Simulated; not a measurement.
# Sn10Pb6, r2SCAN: a self-consistent calculation at fixed positions

Program: an electronic-structure code (development build), plane waves with its own PAW datasets. The cell is a known structure type with other elements put in, then strained and with its atoms displaced. It was generated, and needn't be a real material.

## Input

Lengths are in Å, energies in eV and positions fractional. Keys for the starting density, mixing and convergence are left out.

```yaml
crystal:
  lattice:
    - [8.603565, -0.251368, -0.27811]
    - [-4.519474, 7.636512, 0.063576]
    - [-0.204052, -0.063947, 6.457561]
  atoms:
    - { symbol: Sn, position: [0.32004, 0.641392, 0.994061] }
    - { symbol: Sn, position: [0.646791, 0.327662, 0.493259] }
    - { symbol: Sn, position: [0.684654, 0.327755, 0.049464] }
    - { symbol: Sn, position: [0.34411, 0.678929, 0.506774] }
    - { symbol: Sn, position: [0.242246, 0.008544, 0.269452] }
    - { symbol: Sn, position: [0.245504, 0.246762, 0.728533] }
    - { symbol: Sn, position: [0.024479, 0.239085, 0.257883] }
    - { symbol: Sn, position: [0.763548, 0.006775, 0.750817] }
    - { symbol: Sn, position: [0.76369, 0.779084, 0.300548] }
    - { symbol: Sn, position: [0.988931, 0.755917, 0.734013] }
    - { symbol: Pb, position: [0.571712, 0.011238, 0.216834] }
    - { symbol: Pb, position: [0.602581, 0.619162, 0.7448] }
    - { symbol: Pb, position: [0.034583, 0.613401, 0.248904] }
    - { symbol: Pb, position: [0.390586, 0.995209, 0.746267] }
    - { symbol: Pb, position: [0.41061, 0.408237, 0.229548] }
    - { symbol: Pb, position: [0.968592, 0.393157, 0.737422] }
kpoints:
  mp_grid: { grid: [3, 3, 3], shift: [0.5, 0.0, 0.0] }
magnetization:
  spin_polarized: false
scf:
  occupations: { method: fermi_dirac }
  lower_state_search: "off"
hamiltonian:
  pseudopotentials: { kind: paw }
  xc: r2scan
basis:
  ecutwfc: 500
```

## Result

- Free energy: -131903.7310 eV per cell, -8243.9832 eV per atom (its zero depends on the PAW datasets)
- Energy extrapolated to zero smearing: -131903.5980 eV per cell
- Valence electrons: 224
- k-points at the start of the run: 14
- Spin: not polarised

Electrons near each atom are the smooth valence density's integral over a sphere (radii in Å: Sn 1.40, Pb 1.40). The spheres may overlap, only waves up to 11 Å⁻¹ are summed, and the values aren't ionic charges.

| Atom | Electrons |
|---|---|
| Sn 1 | 12.29 |
| Sn 2 | 12.32 |
| Sn 3 | 12.36 |
| Sn 4 | 12.30 |
| Sn 5 | 12.22 |
| Sn 6 | 12.11 |
| Sn 7 | 12.14 |
| Sn 8 | 12.17 |
| Sn 9 | 12.11 |
| Sn 10 | 12.18 |
| Pb 11 | 12.22 |
| Pb 12 | 12.17 |
| Pb 13 | 12.17 |
| Pb 14 | 12.15 |
| Pb 15 | 12.20 |
| Pb 16 | 12.17 |

Long-wave Fourier components of the smooth valence density, as its integral over the cell times exp(-iG·r), in electrons:

| h k l | d, Å | Re | Im |
|---|---|---|---|
| 1 -1 0 | 7.645 | -12.6 | -0.08 |
| 0 1 0 | 7.500 | -9.98 | -0.93 |
| 1 0 0 | 7.264 | -13.7 | -3.22 |
| 0 0 1 | 6.446 | -6.75 | -2.40 |
| 1 -1 -1 | 5.044 | -2.58 | 2.70 |
| 1 0 -1 | 4.987 | 2.39 | -3.22 |
| 0 1 -1 | 4.945 | 3.19 | -4.36 |
| 0 1 1 | 4.835 | -7.76 | -3.45 |
| 1 -1 1 | 4.820 | -10.4 | 5.97 |
| 1 0 1 | 4.671 | -5.38 | 2.13 |
| 1 -2 0 | 4.435 | 0.64 | -5.46 |
| 2 -1 0 | 4.290 | -1.02 | 0.49 |
| 1 1 0 | 4.213 | -1.91 | 2.05 |
| 2 -2 0 | 3.822 | 0.35 | 8.22 |

This state isn't known to be the ground state.
